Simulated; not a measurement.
# RuCl2, r2SCAN: a self-consistent calculation at fixed positions

Program: an electronic-structure code (development build), plane waves with its own PAW datasets. The cell is a known structure type with other elements put in, then strained and with its atoms displaced. It was generated, and needn't be a real material.

## Input

Lengths are in Å, energies in eV and positions fractional. Keys for the starting density, mixing and convergence are left out.

```yaml
crystal:
  lattice:
    - [1.894264, 3.178639, 0.045245]
    - [-1.713818, 3.074459, -0.023945]
    - [0.114494, 0.020349, 6.01547]
  atoms:
    - { symbol: Ru, position: [0.015483, 0.000629, 0.013913] }
    - { symbol: Cl, position: [0.277418, 0.328332, 0.210434] }
    - { symbol: Cl, position: [0.691176, 0.648682, 0.729776] }
kpoints:
  mp_grid: { grid: [6, 6, 3], shift: [0.0, 0.5, 0.5] }
magnetization:
  spin_polarized: false
scf:
  occupations: { method: fermi_dirac }
  lower_state_search: "off"
hamiltonian:
  pseudopotentials: { kind: paw }
  xc: r2scan
basis:
  ecutwfc: 500
```

## Result

- Free energy: -8058.6650 eV per cell, -2686.2217 eV per atom (its zero depends on the PAW datasets)
- Energy extrapolated to zero smearing: -8058.6635 eV per cell
- Valence electrons: 30
- k-points at the start of the run: 54
- Spin: not polarised

Electrons near each atom are the smooth valence density's integral over a sphere (radii in Å: Ru 1.40, Cl 1.28). The spheres may overlap, only waves up to 11 Å⁻¹ are summed, and the values aren't ionic charges.

| Atom | Electrons |
|---|---|
| Ru 1 | 14.95 |
| Cl 2 | 6.37 |
| Cl 3 | 6.16 |

Long-wave Fourier components of the smooth valence density, as its integral over the cell times exp(-iG·r), in electrons:

| h k l | d, Å | Re | Im |
|---|---|---|---|
| 0 0 1 | 6.012 | 14.4 | -1.00 |
| 1 0 0 | 3.201 | 8.11 | -1.18 |
| 1 1 0 | 3.123 | 5.10 | -1.86 |
| 0 1 0 | 3.045 | 5.99 | -0.32 |
| 0 0 2 | 3.006 | 3.11 | -4.30 |
| 1 0 1 | 2.869 | 2.99 | -3.57 |
| 1 0 -1 | 2.784 | 14.7 | -0.56 |
| 1 1 1 | 2.777 | 12.8 | -0.25 |
| 1 1 -1 | 2.765 | 4.17 | -0.05 |
| 0 1 -1 | 2.749 | 13.6 | 0.23 |
| 0 1 1 | 2.685 | 3.70 | -2.14 |
| 1 0 2 | 2.232 | 7.09 | -1.69 |
| 0 1 -2 | 2.172 | 8.64 | 0.47 |
| 1 1 2 | 2.171 | 8.64 | -0.44 |

This state isn't known to be the ground state.
